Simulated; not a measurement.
# Zn3Pr3, r2SCAN +U: a self-consistent calculation at fixed positions

Program: an electronic-structure code (development build), plane waves with its own PAW datasets. The cell is a slab in vacuum. It was generated, and needn't be a real material.

## Input

Lengths are in Å, energies in eV and positions fractional. Keys for the starting density, mixing and convergence are left out.

```yaml
crystal:
  lattice:
    - [3.753719, 0.0, 0.0]
    - [-0.002557, 5.294152, 0.0]
    - [0.0, 0.0, 20.205723]
  atoms:
    - { symbol: Zn, position: [0.380887, 0.735281, 0.055282] }
    - { symbol: Zn, position: [0.570551, 0.291435, 0.201888] }
    - { symbol: Zn, position: [0.522169, 0.746792, 0.325021] }
    - { symbol: Pr, position: [0.999802, 0.290825, 0.0702], spin: 2.0 }
    - { symbol: Pr, position: [0.017667, 0.728404, 0.1934], spin: 2.0 }
    - { symbol: Pr, position: [0.953199, 0.306248, 0.322582], spin: 2.0 }
kpoints:
  mp_grid: { grid: [5, 4, 1], shift: [0.5, 0.5, 0.0] }
magnetization:
  spin_polarized: true
scf:
  occupations: { method: fermi_dirac }
hamiltonian:
  pseudopotentials: { kind: paw }
  xc: r2scan
  hubbard:
    projectors: all-electron-ortho-atomic
    sites: [{ species: Pr, l: f, u_eff: 5.38 }]
basis:
  ecutwfc: 500
```

## Result

- Free energy: -30820.6829 eV per cell, -5136.7805 eV per atom (its zero depends on the PAW datasets)
- Energy extrapolated to zero smearing: -30820.6030 eV per cell
- Valence electrons: 75
- k-points at the start of the run: 10
- Spin: collinear
- Total spin moment of the cell: about 7.2 μB

Electrons near each atom are the smooth valence density's integral over a sphere (radii in Å: Zn 1.40, Pr 1.40). The spheres may overlap, only waves up to 11 Å⁻¹ are summed, and the values aren't ionic charges. The spin moments are the program's own, from other spheres that don't overlap.

| Atom | Electrons | Spin moment, μB |
|---|---|---|
| Zn 1 | 11.14 | 0.01 |
| Zn 2 | 11.30 | -0.01 |
| Zn 3 | 11.13 | 0.00 |
| Pr 4 | 10.37 | 2.08 |
| Pr 5 | 10.41 | 2.17 |
| Pr 6 | 10.38 | 2.08 |

Long-wave Fourier components of the smooth valence density, as its integral over the cell times exp(-iG·r), in electrons:

| h k l | d, Å | Re | Im |
|---|---|---|---|
| 0 0 1 | 20.206 | 19.6 | -54.8 |
| 0 0 2 | 10.103 | -16.2 | -12.2 |
| 0 0 3 | 6.735 | 11.4 | -3.96 |
| 0 1 0 | 5.294 | -11.0 | 2.43 |
| 0 1 1 | 5.121 | -2.64 | 9.20 |
| 0 1 -1 | 5.121 | -3.01 | -7.33 |
| 0 0 4 | 5.051 | -0.40 | -19.4 |
| 0 1 2 | 4.689 | 1.00 | 5.32 |
| 0 1 -2 | 4.689 | 4.90 | 1.19 |
| 0 1 3 | 4.162 | 2.17 | 6.21 |
| 0 1 -3 | 4.162 | -4.05 | 6.07 |
| 0 0 5 | 4.041 | -2.00 | -2.93 |
| 1 0 0 | 3.754 | -3.55 | 0.23 |
| 1 0 1 | 3.691 | 5.08 | -3.64 |

This state isn't known to be the ground state. An open f shell has many self-consistent states, and a run often ends in a higher one.
